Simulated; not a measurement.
# InNiLa, PBE: a self-consistent calculation at fixed positions

Program: an electronic-structure code (development build), plane waves with its own PAW datasets. The system is an isolated atom, molecule or cluster in a periodic box.

## Input

Lengths are in Å, energies in eV and positions fractional. Keys for the starting density, mixing and convergence are left out.

```yaml
crystal:
  lattice:
    - [11.406433, 0.0, 0.0]
    - [0.0, 12.242139, 0.0]
    - [0.0, 0.0, 10.476321]
  atoms:
    - { symbol: In, position: [0.40205598, 0.62539024, 0.51296549] }
    - { symbol: Ni, position: [0.59794402, 0.541757588, 0.562248549], spin: 2 }
    - { symbol: La, position: [0.410351487, 0.37460976, 0.437751451] }
kpoints:
  mp_grid: { grid: [1, 1, 1], shift: [0.0, 0.0, 0.0] }
magnetization:
  spin_polarized: true
scf:
  occupations: { method: gaussian, width: 0.0659 }
hamiltonian:
  pseudopotentials: { kind: paw }
  xc: pbe
basis:
  ecutwfc: 420
```

## Result

- Free energy: -17681.1825 eV per cell, -5893.7275 eV per atom (its zero depends on the PAW datasets)
- Energy extrapolated to zero smearing: -17681.1825 eV per cell
- Valence electrons: 42
- k-points at the start of the run: 1
- Spin: collinear
- Total spin moment of the cell: about 2.0 μB

Electrons near each atom are the smooth valence density's integral over a sphere (radii in Å: In 1.40, Ni 1.38, La 1.40). The spheres may overlap, only waves up to 11 Å⁻¹ are summed, and the values aren't ionic charges. The spin moments are the program's own, from other spheres that don't overlap.

| Atom | Electrons | Spin moment, μB |
|---|---|---|
| In 1 | 11.39 | 0.04 |
| Ni 2 | 17.15 | 0.10 |
| La 3 | 8.17 | 0.52 |

Long-wave Fourier components of the smooth valence density, as its integral over the cell times exp(-iG·r), in electrons:

| h k l | d, Å | Re | Im |
|---|---|---|---|
| 0 1 0 | 12.242 | -33.1 | 6.53 |
| 1 0 0 | 11.406 | -33.0 | -2.19 |
| 0 0 1 | 10.476 | -37.6 | 4.05 |
| 1 1 0 | 8.345 | 25.2 | -6.41 |
| 1 -1 0 | 8.345 | 27.2 | 3.78 |
| 0 1 1 | 7.960 | 25.1 | -11.3 |
| 0 1 -1 | 7.960 | 34.5 | -2.03 |
| 1 0 1 | 7.716 | 24.7 | -1.27 |
| 1 0 -1 | 7.716 | 34.7 | 5.31 |
| 1 1 1 | 6.527 | -14.9 | 10.7 |
| 1 1 -1 | 6.527 | -31.2 | 2.00 |
| 1 -1 1 | 6.527 | -23.5 | -0.92 |
| 1 -1 -1 | 6.527 | -24.7 | -7.21 |
| 0 2 0 | 6.121 | 14.7 | -11.5 |

This state isn't known to be the ground state.
